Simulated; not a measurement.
# Tb2As4Cu2, PBE: a self-consistent calculation at fixed positions

Program: an electronic-structure code (development build), plane waves with its own PAW datasets. The cell matches entry 8100825 of the Crystallography Open Database, at 1.029 times its volume per atom.

## Input

Lengths are in Å, energies in eV and positions fractional. Keys for the starting density, mixing and convergence are left out.

```yaml
crystal:
  lattice:
    - [3.938567, 0.0, 0.0]
    - [0.0, 3.938567, 0.0]
    - [0.0, 0.0, 9.996347]
  atoms:
    - { symbol: Tb, position: [0.25, 0.25, 0.23803] }
    - { symbol: Tb, position: [0.75, 0.75, 0.76197] }
    - { symbol: As, position: [0.75, 0.25, 0.0] }
    - { symbol: As, position: [0.25, 0.75, 0.0] }
    - { symbol: As, position: [0.75, 0.75, 0.34006] }
    - { symbol: As, position: [0.25, 0.25, 0.65994] }
    - { symbol: Cu, position: [0.75, 0.25, 0.5] }
    - { symbol: Cu, position: [0.25, 0.75, 0.5] }
kpoints:
  mp_grid: { grid: [5, 5, 2], shift: [0.0, 0.0, 0.5] }
magnetization:
  spin_polarized: false
scf:
  occupations: { method: fermi_dirac }
  lower_state_search: "off"
hamiltonian:
  pseudopotentials: { kind: paw }
  xc: pbe
basis:
  ecutwfc: 420
```

## Result

- Free energy: -52558.6225 eV per cell, -6569.8278 eV per atom (its zero depends on the PAW datasets)
- Energy extrapolated to zero smearing: -52557.8273 eV per cell
- Valence electrons: 136
- k-points at the start of the run: 6
- Spin: not polarised

Electrons near each atom are the smooth valence density's integral over a sphere (radii in Å: Tb 1.40, As 1.40, Cu 1.40). The spheres may overlap, only waves up to 11 Å⁻¹ are summed, and the values aren't ionic charges.

| Atom | Electrons |
|---|---|
| Tb 1 | 16.87 |
| Tb 2 | 16.87 |
| As 3 | 13.95 |
| As 4 | 13.95 |
| As 5 | 14.26 |
| As 6 | 14.26 |
| Cu 7 | 18.58 |
| Cu 8 | 18.58 |

Long-wave Fourier components of the smooth valence density, as its integral over the cell times exp(-iG·r), in electrons:

| h k l | d, Å | Re | Im |
|---|---|---|---|
| 0 0 1 | 9.996 | -20.9 | 0.00 |
| 0 0 2 | 4.998 | 18.2 | 0.00 |
| 0 1 1 | 3.664 | -7.40 | 0.00 |
| 0 1 -1 | 3.664 | 7.40 | 0.00 |
| 1 0 1 | 3.664 | -7.40 | 0.00 |
| 1 0 -1 | 3.664 | 7.40 | 0.00 |
| 0 0 3 | 3.332 | 6.56 | 0.00 |
| 0 1 2 | 3.094 | -22.1 | 0.00 |
| 0 1 -2 | 3.094 | 22.1 | 0.00 |
| 1 0 2 | 3.094 | -22.1 | 0.00 |
| 1 0 -2 | 3.094 | 22.1 | 0.00 |
| 1 1 0 | 2.785 | 6.25 | 0.00 |
| 1 -1 0 | 2.785 | -6.25 | 0.00 |
| 1 1 1 | 2.683 | -0.62 | 0.00 |

This state isn't known to be the ground state.
